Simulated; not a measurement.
# Be2K2F8PbZn, r2SCAN: a self-consistent calculation at fixed positions

Program: an electronic-structure code (development build), plane waves with its own PAW datasets. The cell is a crystal's, with a point defect. It was generated, and needn't be a real material.

## Input

Lengths are in Å, energies in eV and positions fractional. Keys for the starting density, mixing and convergence are left out.

```yaml
crystal:
  lattice:
    - [5.710329, -0.015928, -0.006395]
    - [-2.868959, 4.957476, 0.006249]
    - [-2.867774, 1.662212, 7.242934]
  atoms:
    - { symbol: Be, position: [0.398192, 0.579115, 0.226155] }
    - { symbol: Be, position: [0.601098, 0.397896, 0.788724] }
    - { symbol: K, position: [0.214633, 0.79387, 0.613561] }
    - { symbol: K, position: [0.788477, 0.21779, 0.364799] }
    - { symbol: F, position: [0.323341, 0.662736, 0.998843] }
    - { symbol: F, position: [0.67576, 0.335204, 0.00976] }
    - { symbol: Pb, position: [0.997024, 0.987016, 0.004707] }
    - { symbol: F, position: [0.279694, 0.733737, 0.291369] }
    - { symbol: F, position: [0.290734, 0.262274, 0.293402] }
    - { symbol: F, position: [0.737624, 0.712824, 0.297229] }
    - { symbol: F, position: [0.729917, 0.282241, 0.709891] }
    - { symbol: F, position: [0.256819, 0.276423, 0.70386] }
    - { symbol: F, position: [0.717537, 0.742083, 0.702672] }
    - { symbol: Zn, position: [0.065572, 0.450613, 0.029622] }
kpoints:
  mp_grid: { grid: [4, 4, 3], shift: [0.0, 0.0, 0.0] }
magnetization:
  spin_polarized: false
scf:
  occupations: { method: fermi_dirac }
  lower_state_search: "off"
hamiltonian:
  pseudopotentials: { kind: paw }
  xc: r2scan
total_charge: -1
basis:
  ecutwfc: 500
```

## Result

- Free energy: -24996.9319 eV per cell, -1785.4951 eV per atom (its zero depends on the PAW datasets)
- Energy extrapolated to zero smearing: -24996.8982 eV per cell
- Valence electrons: 105
- k-points at the start of the run: 26
- Spin: not polarised

Electrons near each atom are the smooth valence density's integral over a sphere (radii in Å: Be 1.31, K 1.40, F 0.96, Pb 1.40, Zn 1.40). The spheres may overlap, only waves up to 11 Å⁻¹ are summed, and the values aren't ionic charges.

| Atom | Electrons |
|---|---|
| Be 1 | 4.96 |
| Be 2 | 4.41 |
| K 3 | 7.82 |
| K 4 | 7.84 |
| F 5 | 7.22 |
| F 6 | 6.81 |
| Pb 7 | 12.12 |
| F 8 | 6.77 |
| F 9 | 6.81 |
| F 10 | 6.76 |
| F 11 | 6.78 |
| F 12 | 6.75 |
| F 13 | 6.75 |
| Zn 14 | 14.43 |

Long-wave Fourier components of the smooth valence density, as its integral over the cell times exp(-iG·r), in electrons:

| h k l | d, Å | Re | Im |
|---|---|---|---|
| 0 0 1 | 7.239 | 15.2 | -3.53 |
| 1 -1 -1 | 4.837 | -6.27 | 4.47 |
| 0 1 0 | 4.824 | -9.53 | -2.56 |
| 1 0 0 | 4.810 | 9.98 | -3.65 |
| 1 -1 0 | 4.506 | -1.86 | 4.99 |
| 0 1 1 | 4.506 | -3.56 | -1.27 |
| 1 0 -1 | 4.495 | 17.1 | -1.99 |
| 1 -1 -2 | 3.666 | -11.2 | 3.05 |
| 0 1 -1 | 3.655 | -9.67 | -4.67 |
| 1 0 1 | 3.649 | 7.19 | -4.09 |
| 0 0 2 | 3.619 | -2.04 | -4.64 |
| 0 1 2 | 3.267 | 2.84 | 2.20 |
| 1 -1 1 | 3.263 | 4.00 | 7.48 |
| 1 0 -2 | 3.262 | 21.8 | -0.96 |

This state isn't known to be the ground state.
